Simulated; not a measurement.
# In3Rh3Dy3, PBE: a self-consistent calculation at fixed positions

Program: an electronic-structure code (development build), plane waves with its own PAW datasets. The cell is a slab in vacuum. It was generated, and needn't be a real material.

## Input

Lengths are in Å, energies in eV and positions fractional. Keys for the starting density, mixing and convergence are left out.

```yaml
crystal:
  lattice:
    - [7.644809, 0.0, 0.0]
    - [0.010973, -3.96265, 0.0]
    - [0.0, 0.0, 15.015747]
  atoms:
    - { symbol: In, position: [0.175099, 0.00016, 0.052525] }
    - { symbol: In, position: [0.284872, 0.010275, 0.381107] }
    - { symbol: In, position: [0.810365, 0.995784, 0.160897] }
    - { symbol: Rh, position: [0.924065, 0.5228, 0.049338] }
    - { symbol: Rh, position: [0.920583, 0.038526, 0.343386] }
    - { symbol: Rh, position: [0.41048, 0.007558, 0.193955] }
    - { symbol: Dy, position: [0.534416, 0.530164, 0.055718] }
    - { symbol: Dy, position: [0.135736, 0.514263, 0.234313] }
    - { symbol: Dy, position: [0.616455, 0.53343, 0.312335] }
kpoints:
  mp_grid: { grid: [3, 5, 1], shift: [0.0, 0.5, 0.0] }
magnetization:
  spin_polarized: false
scf:
  occupations: { method: fermi_dirac }
  lower_state_search: "off"
hamiltonian:
  pseudopotentials: { kind: paw }
  xc: pbe
basis:
  ecutwfc: 420
```

## Result

- Free energy: -67809.1574 eV per cell, -7534.3508 eV per atom (its zero depends on the PAW datasets)
- Energy extrapolated to zero smearing: -67807.9159 eV per cell
- Valence electrons: 150
- k-points at the start of the run: 8
- Spin: not polarised

Electrons near each atom are the smooth valence density's integral over a sphere (radii in Å: In 1.40, Rh 1.40, Dy 1.40). The spheres may overlap, only waves up to 11 Å⁻¹ are summed, and the values aren't ionic charges.

| Atom | Electrons |
|---|---|
| In 1 | 11.49 |
| In 2 | 11.42 |
| In 3 | 11.55 |
| Rh 4 | 16.15 |
| Rh 5 | 16.05 |
| Rh 6 | 16.21 |
| Dy 7 | 17.87 |
| Dy 8 | 17.90 |
| Dy 9 | 17.83 |

Long-wave Fourier components of the smooth valence density, as the integral over the cell of the density times exp(-iG·r), in electrons:

| h k l | d, Å | Re | Im |
|---|---|---|---|
| 0 0 1 | 15.016 | 34.6 | -102 |
| 1 0 0 | 7.645 | 2.48 | -2.35 |
| 0 0 2 | 7.508 | -17.2 | -13.5 |
| 1 0 1 | 6.813 | -2.38 | 1.55 |
| 1 0 -1 | 6.813 | 2.30 | 1.94 |
| 1 0 2 | 5.357 | 0.43 | 6.46 |
| 1 0 -2 | 5.357 | 4.67 | -0.03 |
| 0 0 3 | 5.005 | 30.4 | -17.3 |
| 1 0 3 | 4.188 | 11.2 | 9.96 |
| 1 0 -3 | 4.188 | -0.94 | 12.5 |
| 0 1 0 | 3.963 | -3.55 | 5.06 |
| 0 1 1 | 3.832 | -14.7 | 2.93 |
| 0 1 -1 | 3.832 | -19.5 | 7.72 |
| 2 0 0 | 3.822 | 12.5 | 0.23 |

This state isn't known to be the ground state. Spin polarisation was switched off, and a magnetic state may lie much lower.
